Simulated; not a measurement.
# Zn4As2O10, PBE: a self-consistent calculation at fixed positions

Program: an electronic-structure code (development build), plane waves with its own PAW datasets. The cell is strained, with displaced atoms. It was generated, and needn't be a real material.

## Input

Lengths are in Å, energies in eV and positions fractional. Keys for the starting density, mixing and convergence are left out.

```yaml
crystal:
  lattice:
    - [5.869569, -0.002741, 0.001775]
    - [1.539789, 6.574618, 0.002405]
    - [-0.225869, -1.426278, 5.496383]
  atoms:
    - { symbol: Zn, position: [0.740998, 0.496409, 0.383179] }
    - { symbol: Zn, position: [0.246294, 0.505772, 0.6028] }
    - { symbol: Zn, position: [0.249623, 0.191785, 0.032597] }
    - { symbol: Zn, position: [0.737902, 0.817825, 0.965529] }
    - { symbol: As, position: [0.749718, 0.28304, 0.8232] }
    - { symbol: As, position: [0.232102, 0.724822, 0.159932] }
    - { symbol: O, position: [0.029545, 0.154453, 0.792085] }
    - { symbol: O, position: [0.969649, 0.873798, 0.239515] }
    - { symbol: O, position: [0.625728, 0.127205, 0.92982] }
    - { symbol: O, position: [0.380424, 0.873884, 0.052272] }
    - { symbol: O, position: [0.615029, 0.33669, 0.569146] }
    - { symbol: O, position: [0.39143, 0.66412, 0.429664] }
    - { symbol: O, position: [0.25467, 0.500079, 0.949186] }
    - { symbol: O, position: [0.729943, 0.497876, 0.037563] }
    - { symbol: O, position: [0.103341, 0.309296, 0.367366] }
    - { symbol: O, position: [0.892606, 0.686179, 0.638085] }
kpoints:
  mp_grid: { grid: [3, 3, 4], shift: [0.0, 0.5, 0.0] }
magnetization:
  spin_polarized: false
scf:
  occupations: { method: fermi_dirac }
  lower_state_search: "off"
hamiltonian:
  pseudopotentials: { kind: paw }
  xc: pbe
basis:
  ecutwfc: 420
```

## Result

- Free energy: -28654.6614 eV per cell, -1790.9163 eV per atom (its zero depends on the PAW datasets)
- Energy extrapolated to zero smearing: -28654.4837 eV per cell
- Valence electrons: 138
- k-points at the start of the run: 19
- Spin: not polarised

Electrons near each atom are the smooth valence density's integral over a sphere (radii in Å: Zn 1.40, As 1.40, O 0.95). The spheres may overlap, only waves up to 11 Å⁻¹ are summed, and the values aren't ionic charges.

| Atom | Electrons |
|---|---|
| Zn 1 | 11.67 |
| Zn 2 | 11.72 |
| Zn 3 | 11.54 |
| Zn 4 | 11.35 |
| As 5 | 17.26 |
| As 6 | 16.58 |
| O 7 | 5.80 |
| O 8 | 5.75 |
| O 9 | 5.83 |
| O 10 | 5.77 |
| O 11 | 5.78 |
| O 12 | 5.67 |
| O 13 | 5.82 |
| O 14 | 5.87 |
| O 15 | 5.50 |
| O 16 | 5.50 |

Long-wave Fourier components of the smooth valence density, as its integral over the cell times exp(-iG·r), in electrons:

| h k l | d, Å | Re | Im |
|---|---|---|---|
| 0 1 0 | 6.365 | -24.2 | -0.77 |
| 1 0 0 | 5.715 | 2.77 | 0.47 |
| 0 0 1 | 5.497 | 22.1 | 1.02 |
| 1 1 0 | 4.827 | 12.8 | -0.30 |
| 0 1 -1 | 4.798 | 2.20 | 0.90 |
| 1 0 1 | 4.000 | -21.1 | -1.77 |
| 1 1 -1 | 3.987 | 3.21 | -0.05 |
| 1 0 -1 | 3.924 | 13.1 | 0.27 |
| 1 -1 0 | 3.844 | -5.88 | 0.27 |
| 0 1 1 | 3.724 | 45.8 | -0.66 |
| 1 -1 1 | 3.426 | -9.80 | -1.64 |
| 1 1 1 | 3.349 | -19.2 | -1.74 |
| 0 2 0 | 3.183 | -17.3 | 1.70 |
| 0 2 -1 | 3.114 | -22.9 | 2.27 |

This state isn't known to be the ground state.
